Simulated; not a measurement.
# Pd4Cs4P4, PBE: a self-consistent calculation at fixed positions

Program: an electronic-structure code (development build), plane waves with its own PAW datasets. The cell is a known structure type with other elements put in, at an estimated volume. It was generated, and needn't be a real material.

## Input

Lengths are in Å, energies in eV and positions fractional. Keys for the starting density, mixing and convergence are left out.

```yaml
crystal:
  lattice:
    - [0.0, 0.0, 6.243342]
    - [5.136635, -5.136635, 3.121671]
    - [5.136635, 5.136635, -3.121671]
  atoms:
    - { symbol: Pd, position: [0.1464, 0.0, 0.2928] }
    - { symbol: Pd, position: [0.1464, 0.7072, 0.0] }
    - { symbol: Pd, position: [0.8536, 0.0, 0.7072] }
    - { symbol: Pd, position: [0.8536, 0.2928, 0.0] }
    - { symbol: Cs, position: [0.5, 0.7007, 0.7007] }
    - { symbol: Cs, position: [0.2007, 0.2993, 0.7007] }
    - { symbol: Cs, position: [0.5, 0.2993, 0.2993] }
    - { symbol: Cs, position: [0.7993, 0.7007, 0.2993] }
    - { symbol: P, position: [0.0, 0.292, 0.292] }
    - { symbol: P, position: [0.292, 0.708, 0.292] }
    - { symbol: P, position: [0.0, 0.708, 0.708] }
    - { symbol: P, position: [0.708, 0.292, 0.708] }
kpoints:
  mp_grid: { grid: [4, 3, 3], shift: [0.5, 0.5, 0.5] }
magnetization:
  spin_polarized: false
scf:
  occupations: { method: fermi_dirac }
  lower_state_search: "off"
hamiltonian:
  pseudopotentials: { kind: paw }
  xc: pbe
basis:
  ecutwfc: 420
```

## Result

- Free energy: -53592.7496 eV per cell, -4466.0625 eV per atom (its zero depends on the PAW datasets)
- Energy extrapolated to zero smearing: -53592.5795 eV per cell
- Valence electrons: 128
- k-points at the start of the run: 12
- Spin: not polarised

Electrons near each atom are the smooth valence density's integral over a sphere (radii in Å: Pd 1.40, Cs 1.40, P 1.39). The spheres may overlap, only waves up to 11 Å⁻¹ are summed, and the values aren't ionic charges.

| Atom | Electrons |
|---|---|
| Pd 1 | 17.63 |
| Pd 2 | 17.63 |
| Pd 3 | 17.63 |
| Pd 4 | 17.63 |
| Cs 5 | 6.77 |
| Cs 6 | 6.77 |
| Cs 7 | 6.77 |
| Cs 8 | 6.77 |
| P 9 | 5.17 |
| P 10 | 5.17 |
| P 11 | 5.17 |
| P 12 | 5.17 |

Long-wave Fourier components of the smooth valence density, as its integral over the cell times exp(-iG·r), in electrons:

| h k l | d, Å | Re | Im |
|---|---|---|---|
| 0 0 1 | 7.264 | 11.1 | 0.00 |
| 0 1 0 | 7.264 | 11.1 | 0.00 |
| 1 0 0 | 5.335 | 34.7 | 0.00 |
| 1 0 -1 | 5.335 | 34.7 | 0.00 |
| 1 1 0 | 5.335 | 34.7 | 0.00 |
| 1 1 -1 | 5.335 | 34.7 | 0.00 |
| 0 1 1 | 5.137 | -13.3 | 0.00 |
| 0 1 -1 | 5.137 | -13.3 | 0.00 |
| 1 0 1 | 3.700 | -4.87 | 0.00 |
| 1 0 -2 | 3.700 | -4.87 | 0.00 |
| 1 1 1 | 3.700 | -4.87 | 0.00 |
| 1 1 -2 | 3.700 | -4.87 | 0.00 |
| 1 2 0 | 3.700 | -4.87 | 0.00 |
| 1 2 -1 | 3.700 | -4.87 | 0.00 |

This state isn't known to be the ground state.
